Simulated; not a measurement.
# F6CdTi, PBE: a self-consistent calculation at fixed positions

Program: an electronic-structure code (development build), plane waves with its own PAW datasets. The cell is strained, with displaced atoms. It was generated, and needn't be a real material.

## Input

Lengths are in Å, energies in eV and positions fractional. Keys for the starting density, mixing and convergence are left out.

```yaml
crystal:
  lattice:
    - [5.373274, -0.145395, 0.084661]
    - [-2.812553, 4.669649, 0.061867]
    - [-2.653899, 1.71119, 4.80207]
  atoms:
    - { symbol: F, position: [0.381817, 0.954351, 0.20021] }
    - { symbol: F, position: [0.028321, 0.205598, 0.215343] }
    - { symbol: F, position: [0.78181, 0.616443, 0.214869] }
    - { symbol: F, position: [0.623248, 0.043562, 0.788035] }
    - { symbol: F, position: [0.960675, 0.776937, 0.790336] }
    - { symbol: F, position: [0.209449, 0.372597, 0.789271] }
    - { symbol: Cd, position: [0.998188, 0.993179, 0.995666] }
    - { symbol: Ti, position: [0.495381, 0.51105, 0.487527] }
kpoints:
  mp_grid: { grid: [4, 4, 4], shift: [0.5, 0.5, 0.0] }
magnetization:
  spin_polarized: false
scf:
  occupations: { method: fermi_dirac }
  lower_state_search: "off"
hamiltonian:
  pseudopotentials: { kind: paw }
  xc: pbe
basis:
  ecutwfc: 420
```

## Result

- Free energy: -15599.5979 eV per cell, -1949.9497 eV per atom (its zero depends on the PAW datasets)
- Energy extrapolated to zero smearing: -15599.5062 eV per cell
- Valence electrons: 74
- k-points at the start of the run: 32
- Spin: not polarised

Electrons near each atom are the smooth valence density's integral over a sphere (radii in Å: F 0.96, Cd 1.40, Ti 1.40). The spheres may overlap, only waves up to 11 Å⁻¹ are summed, and the values aren't ionic charges.

| Atom | Electrons |
|---|---|
| F 1 | 6.69 |
| F 2 | 6.65 |
| F 3 | 6.74 |
| F 4 | 6.69 |
| F 5 | 6.68 |
| F 6 | 6.76 |
| Cd 7 | 20.40 |
| Ti 8 | 9.97 |

Long-wave Fourier components of the smooth valence density, as the integral over the cell of the density times exp(-iG·r), in electrons:

| h k l | d, Å | Re | Im |
|---|---|---|---|
| 0 0 1 | 4.804 | 17.0 | -0.21 |
| 1 -1 -1 | 4.502 | 12.0 | -1.15 |
| 1 0 0 | 4.380 | 13.4 | 0.59 |
| 0 1 0 | 4.315 | 13.2 | 1.20 |
| 1 -1 0 | 3.975 | 24.2 | 0.44 |
| 0 1 1 | 3.954 | 25.2 | 1.16 |
| 1 0 -1 | 3.747 | 23.1 | -1.09 |
| 1 0 1 | 2.890 | 21.6 | 1.21 |
| 1 -1 -2 | 2.862 | 21.1 | -2.69 |
| 0 1 -1 | 2.772 | 20.9 | -0.45 |
| 1 -2 -1 | 2.723 | 5.18 | -0.01 |
| 2 -1 -1 | 2.683 | 3.19 | 0.13 |
| 1 1 0 | 2.596 | 5.08 | -0.07 |
| 0 1 2 | 2.493 | 1.99 | 0.01 |

This state isn't known to be the ground state.
